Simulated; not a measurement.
# TmP, PBEsol: a self-consistent calculation at fixed positions

Program: an electronic-structure code (development build), plane waves with its own PAW datasets. The cell is a known structure type with other elements put in, at an estimated volume. It was generated, and needn't be a real material.

## Input

Lengths are in Å, energies in eV and positions fractional. Keys for the starting density, mixing and convergence are left out.

```yaml
crystal:
  lattice:
    - [0.0, 2.814063, 2.814063]
    - [2.814063, 0.0, 2.814063]
    - [2.814063, 2.814063, 0.0]
  atoms:
    - { symbol: Tm, position: [0.0, 0.0, 0.0] }
    - { symbol: P, position: [0.5, 0.5, 0.5] }
kpoints:
  mp_grid: { grid: [6, 6, 6], shift: [0.0, 0.0, 0.0] }
magnetization:
  spin_polarized: false
scf:
  occupations: { method: fermi_dirac }
  lower_state_search: "off"
hamiltonian:
  pseudopotentials: { kind: paw }
  xc: pbesol
basis:
  ecutwfc: 420
```

## Result

- Free energy: -13538.0388 eV per cell, -6769.0194 eV per atom (its zero depends on the PAW datasets)
- Energy extrapolated to zero smearing: -13537.8565 eV per cell
- Valence electrons: 28
- k-points at the start of the run: 16
- Spin: not polarised

Electrons near each atom are the smooth valence density's integral over a sphere (radii in Å: Tm 1.40, P 1.39). The spheres may overlap, only waves up to 11 Å⁻¹ are summed, and the values aren't ionic charges.

| Atom | Electrons |
|---|---|
| Tm 1 | 20.83 |
| P 2 | 4.54 |

Long-wave Fourier components of the smooth valence density, as its integral over the cell times exp(-iG·r), in electrons:

| h k l | d, Å | Re | Im |
|---|---|---|---|
| 0 0 1 | 3.249 | 14.3 | 0.00 |
| 0 1 0 | 3.249 | 14.3 | 0.00 |
| 1 0 0 | 3.249 | 14.3 | 0.00 |
| 1 1 1 | 3.249 | 14.3 | 0.00 |
| 0 1 1 | 2.814 | 16.7 | 0.00 |
| 1 0 1 | 2.814 | 16.7 | 0.00 |
| 1 1 0 | 2.814 | 16.7 | 0.00 |
| 0 1 -1 | 1.990 | 11.8 | 0.00 |
| 1 0 -1 | 1.990 | 11.8 | 0.00 |
| 1 1 2 | 1.990 | 11.8 | 0.00 |
| 1 -1 0 | 1.990 | 11.8 | 0.00 |
| 1 2 1 | 1.990 | 11.8 | 0.00 |
| 2 1 1 | 1.990 | 11.8 | 0.00 |
| 0 1 2 | 1.697 | 9.74 | 0.00 |

This state isn't known to be the ground state.
